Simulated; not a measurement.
# Pb2Si, PBE0 with spin-orbit coupling: a self-consistent calculation at fixed positions

Program: an electronic-structure code (development build), plane waves with its own PAW datasets. The cell is a known structure type with other elements put in, at an estimated volume. It was generated, and needn't be a real material.

## Input

Lengths are in Å, energies in eV and positions fractional. Keys for the starting density, mixing and convergence are left out.

```yaml
crystal:
  lattice:
    - [2.576711, 4.462993, 0.0]
    - [-2.576711, 4.462993, 0.0]
    - [0.0, 0.0, 3.310323]
  atoms:
    - { symbol: Pb, position: [0.3333, 0.3334, 0.5] }
    - { symbol: Pb, position: [0.6666, 0.6667, 0.5] }
    - { symbol: Si, position: [0.0, 0.0, 0.0] }
kpoints:
  mp_grid: { grid: [2, 2, 3], shift: [0, 0, 0] }
magnetization:
  noncollinear: true
  spin_orbit: true
scf:
  occupations: { method: fermi_dirac }
hamiltonian:
  pseudopotentials: { kind: paw_fr }
  xc: pbe0
basis:
  ecutwfc: 420
```

## Result

The hybrid ran on the mesh above. Its free energy and density were then corrected to a 4×4×5 mesh, by adding the change that a PBE run showed between the two meshes.

- Free energy: -24469.7823 eV per cell, -8156.5941 eV per atom (its zero depends on the PAW datasets)
- Valence electrons: 32
- k-points at the start of the run: 6
- Spin: spinor wavefunctions, with every site's spin moment under 0.01 μB

Electrons near each atom are the smooth valence density's integral over a sphere (radii in Å: Pb 1.40, Si 1.40). The spheres may overlap, only waves up to 11 Å⁻¹ are summed, and the values aren't ionic charges.

| Atom | Electrons |
|---|---|
| Pb 1 | 12.08 |
| Pb 2 | 12.08 |
| Si 3 | 2.74 |

Long-wave Fourier components of the smooth valence density, as its integral over the cell times exp(-iG·r), in electrons:

| h k l | d, Å | Re | Im |
|---|---|---|---|
| 0 1 0 | 4.463 | -8.04 | 0.00 |
| 1 0 0 | 4.463 | -8.04 | 0.00 |
| 1 1 0 | 4.463 | -8.04 | 0.00 |
| 0 0 1 | 3.310 | -15.2 | 0.00 |
| 0 1 1 | 2.659 | 7.10 | 0.00 |
| 0 1 -1 | 2.659 | 7.10 | 0.00 |
| 1 0 1 | 2.659 | 7.10 | 0.00 |
| 1 0 -1 | 2.659 | 7.10 | 0.00 |
| 1 1 1 | 2.659 | 7.10 | 0.00 |
| 1 1 -1 | 2.659 | 7.10 | 0.00 |
| 1 -1 0 | 2.577 | 13.1 | 0.01 |
| 1 2 0 | 2.577 | 13.1 | 0.00 |
| 2 1 0 | 2.577 | 13.1 | 0.00 |
| 0 2 0 | 2.232 | -4.91 | 0.00 |

A later search on this cell and these settings reached a lower state, so the state above isn't the ground state.
